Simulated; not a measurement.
# Cl4Sn2H8C2, r2SCAN: a self-consistent calculation at fixed positions

Program: an electronic-structure code (development build), plane waves with its own PAW datasets. The cell is a known structure type with other elements put in, at an estimated volume. It was generated, and needn't be a real material.

## Input

Lengths are in Å, energies in eV and positions fractional. Keys for the starting density, mixing and convergence are left out.

```yaml
crystal:
  lattice:
    - [6.067657, 0.0, 0.0]
    - [-2.927016, 5.846135, 0.0]
    - [-0.882434, -2.694279, 7.834137]
  atoms:
    - { symbol: Cl, position: [0.96486, 0.8448, 0.16215] }
    - { symbol: Cl, position: [0.03514, 0.1552, 0.83785] }
    - { symbol: Cl, position: [0.46946, 0.67963, 0.34287] }
    - { symbol: Cl, position: [0.53054, 0.32037, 0.65713] }
    - { symbol: Sn, position: [0.78179, 0.62852, 0.30722] }
    - { symbol: Sn, position: [0.21821, 0.37148, 0.69278] }
    - { symbol: H, position: [0.944, 0.72, 0.464] }
    - { symbol: H, position: [0.056, 0.28, 0.536] }
    - { symbol: C, position: [0.6746, 0.3026, 0.1909] }
    - { symbol: C, position: [0.3254, 0.6974, 0.8091] }
    - { symbol: H, position: [0.548686, 0.243253, 0.064647] }
    - { symbol: H, position: [0.451314, 0.756747, 0.935353] }
    - { symbol: H, position: [0.572351, 0.192537, 0.266917] }
    - { symbol: H, position: [0.427649, 0.807463, 0.733083] }
    - { symbol: H, position: [0.840411, 0.284307, 0.166392] }
    - { symbol: H, position: [0.159589, 0.715693, 0.833608] }
kpoints:
  mp_grid: { grid: [4, 3, 3], shift: [0.5, 0.5, 0.5] }
magnetization:
  spin_polarized: false
scf:
  occupations: { method: gaussian, width: 0.0747 }
  lower_state_search: "off"
hamiltonian:
  pseudopotentials: { kind: paw }
  xc: r2scan
basis:
  ecutwfc: 500
```

## Result

- Free energy: -17042.3817 eV per cell, -1065.1489 eV per atom (its zero depends on the PAW datasets)
- Energy extrapolated to zero smearing: -17042.3817 eV per cell
- Valence electrons: 72
- k-points at the start of the run: 18
- Spin: not polarised

Electrons near each atom are the smooth valence density's integral over a sphere (radii in Å: Cl 1.28, Sn 1.40, H 0.66, C 1.06). The spheres may overlap, only waves up to 11 Å⁻¹ are summed, and the values aren't ionic charges.

| Atom | Electrons |
|---|---|
| Cl 1 | 6.43 |
| Cl 2 | 6.43 |
| Cl 3 | 6.43 |
| Cl 4 | 6.43 |
| Sn 5 | 13.57 |
| Sn 6 | 13.57 |
| H 7 | 0.92 |
| H 8 | 0.92 |
| C 9 | 4.63 |
| C 10 | 4.63 |
| H 11 | 0.86 |
| H 12 | 0.86 |
| H 13 | 0.85 |
| H 14 | 0.85 |
| H 15 | 0.85 |
| H 16 | 0.85 |

Long-wave Fourier components of the smooth valence density, as its integral over the cell times exp(-iG·r), in electrons:

| h k l | d, Å | Re | Im |
|---|---|---|---|
| 0 0 1 | 7.834 | -5.88 | 0.00 |
| 0 1 0 | 5.528 | -16.5 | 0.00 |
| 0 1 -1 | 5.424 | -11.7 | 0.00 |
| 1 -1 0 | 5.334 | 16.0 | 0.00 |
| 1 0 0 | 5.258 | 0.74 | 0.00 |
| 1 0 -1 | 4.970 | -21.9 | 0.00 |
| 1 -1 1 | 4.545 | -24.7 | 0.00 |
| 1 -1 -1 | 4.285 | 14.6 | 0.00 |
| 0 1 1 | 3.952 | 28.0 | 0.00 |
| 1 0 1 | 3.939 | 30.6 | 0.00 |
| 0 0 2 | 3.917 | -26.8 | 0.00 |
| 0 1 -2 | 3.839 | 26.7 | 0.00 |
| 1 0 -2 | 3.595 | 4.35 | 0.00 |
| 1 1 -1 | 3.298 | 13.4 | 0.00 |

This state isn't known to be the ground state.
